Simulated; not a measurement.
# NdN, HSE06: a self-consistent calculation at fixed positions

Program: an electronic-structure code (development build), plane waves with its own PAW datasets. The cell is a known structure type with other elements put in, at an estimated volume. It was generated, and needn't be a real material.

## Input

Lengths are in Å, energies in eV and positions fractional. Keys for the starting density, mixing and convergence are left out.

```yaml
crystal:
  lattice:
    - [0.0, 2.555679, 2.555679]
    - [2.555679, 0.0, 2.555679]
    - [2.555679, 2.555679, 0.0]
  atoms:
    - { symbol: Nd, position: [0.0, 0.0, 0.0], spin: 3.0 }
    - { symbol: "N", position: [0.5, 0.5, 0.5] }
kpoints:
  mp_grid: { grid: [4, 4, 4], shift: [0, 0, 0] }
magnetization:
  spin_polarized: true
scf:
  occupations: { method: fermi_dirac }
hamiltonian:
  pseudopotentials: { kind: paw }
  xc: hse06
basis:
  ecutwfc: 420
```

## Result

The hybrid ran on the mesh above. Its free energy and density were then corrected to a 6×6×6 mesh, by adding the change that a PBE run showed between the two meshes.

- Free energy: -7720.6693 eV per cell, -3860.3347 eV per atom (its zero depends on the PAW datasets)
- Valence electrons: 19
- Spin: collinear
- Total spin moment of the cell: about 3.0 μB

Electrons near each atom are the smooth valence density's integral over a sphere (radii in Å: Nd 1.40, N 1.02). The spheres may overlap, only waves up to 11 Å⁻¹ are summed, and the values aren't ionic charges. The spin moments are the program's own, from other spheres that don't overlap.

| Atom | Electrons | Spin moment, μB |
|---|---|---|
| Nd 1 | 11.52 | 2.95 |
| N 2 | 4.81 | -0.12 |

Long-wave Fourier components of the smooth valence density, as its integral over the cell times exp(-iG·r), in electrons:

| h k l | d, Å | Re | Im |
|---|---|---|---|
| 0 0 1 | 2.951 | 2.91 | 0.00 |
| 0 1 0 | 2.951 | 2.91 | 0.00 |
| 1 0 0 | 2.951 | 2.91 | 0.00 |
| 1 1 1 | 2.951 | 2.91 | 0.00 |
| 0 1 1 | 2.556 | 8.26 | 0.00 |
| 1 0 1 | 2.556 | 8.26 | 0.00 |
| 1 1 0 | 2.556 | 8.26 | 0.00 |
| 0 1 -1 | 1.807 | 3.91 | 0.00 |
| 1 0 -1 | 1.807 | 3.91 | 0.00 |
| 1 1 2 | 1.807 | 3.91 | 0.00 |
| 1 2 1 | 1.807 | 3.91 | 0.00 |
| 1 -1 0 | 1.807 | 3.91 | 0.00 |
| 2 1 1 | 1.807 | 3.91 | 0.00 |
| 0 1 2 | 1.541 | 0.18 | 0.00 |

This state isn't known to be the ground state. A hybrid can settle in a wrong state on a partly filled d or f shell, so these values are doubtful.
